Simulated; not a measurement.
# C4O4, a composed functional: a self-consistent calculation at fixed positions

Program: an electronic-structure code (development build), plane waves with its own PAW datasets. The cell is strained, with displaced atoms. It was generated, and needn't be a real material.

## Input

Lengths are in Å, energies in eV and positions fractional. Keys for the starting density, mixing and convergence are left out.

```yaml
crystal:
  lattice:
    - [5.73157795, 0.00328597, 0.00117472]
    - [0.00328597, 5.77791318, -0.02662447]
    - [0.00117472, -0.02662447, 5.79861365]
  atoms:
    - { symbol: C, position: [0.96498923, 0.9613599, 0.9626297] }
    - { symbol: C, position: [0.54262906, 0.0342575, 0.42029371] }
    - { symbol: C, position: [0.46332135, 0.54113496, 0.03695972] }
    - { symbol: C, position: [0.05857205, 0.44989677, 0.50570576] }
    - { symbol: O, position: [0.04381135, 0.07972975, 0.08023635] }
    - { symbol: O, position: [0.41008324, 0.93500077, 0.5522233] }
    - { symbol: O, position: [0.56127331, 0.44261966, 0.94231572] }
    - { symbol: O, position: [0.95830392, 0.56609623, 0.43872552] }
kpoints:
  mp_grid: { grid: [2, 2, 2], shift: [0, 0, 0] }
magnetization:
  spin_polarized: false
scf:
  occupations: { method: gaussian, width: 0.221 }
hamiltonian:
  pseudopotentials: { kind: paw }
  xc: { exchange: pbesol, correlation: pbesol, exx: { coeff: 0.121 } }
total_charge: 1
basis:
  ecutwfc: 420
```

## Result

The hybrid ran on the mesh above. Its free energy and density were then corrected to a 3×3×3 mesh, by adding the change that a PBEsol run showed between the two meshes.

- Free energy: -3217.3120 eV per cell, -402.1640 eV per atom (its zero depends on the PAW datasets)
- Valence electrons: 39
- k-points at the start of the run: 8
- Spin: not polarised

Electrons near each atom are the smooth valence density's integral over a sphere (radii in Å: C 1.06, O 0.95). The spheres may overlap, only waves up to 11 Å⁻¹ are summed, and the values aren't ionic charges.

| Atom | Electrons |
|---|---|
| C 1 | 5.04 |
| C 2 | 4.14 |
| C 3 | 5.64 |
| C 4 | 5.63 |
| O 5 | 6.11 |
| O 6 | 5.78 |
| O 7 | 6.33 |
| O 8 | 6.33 |

Long-wave Fourier components of the smooth valence density, as its integral over the cell times exp(-iG·r), in electrons:

| h k l | d, Å | Re | Im |
|---|---|---|---|
| 0 0 1 | 5.798 | -0.14 | -2.41 |
| 0 1 0 | 5.778 | -0.17 | -0.24 |
| 1 0 0 | 5.732 | 0.77 | -1.32 |
| 0 1 -1 | 4.112 | 0.31 | -4.04 |
| 1 0 1 | 4.077 | -0.79 | -2.22 |
| 1 0 -1 | 4.075 | -1.02 | 6.74 |
| 0 1 1 | 4.074 | -1.02 | -5.42 |
| 1 1 0 | 4.071 | 0.87 | -4.37 |
| 1 -1 0 | 4.067 | 0.07 | -2.99 |
| 1 1 -1 | 3.342 | 22.1 | -1.72 |
| 1 -1 1 | 3.340 | 23.9 | 0.88 |
| 1 1 1 | 3.322 | 22.5 | 1.59 |
| 1 -1 -1 | 3.319 | 21.6 | 0.61 |
| 0 0 2 | 2.899 | 18.5 | 1.15 |

This state isn't known to be the ground state.
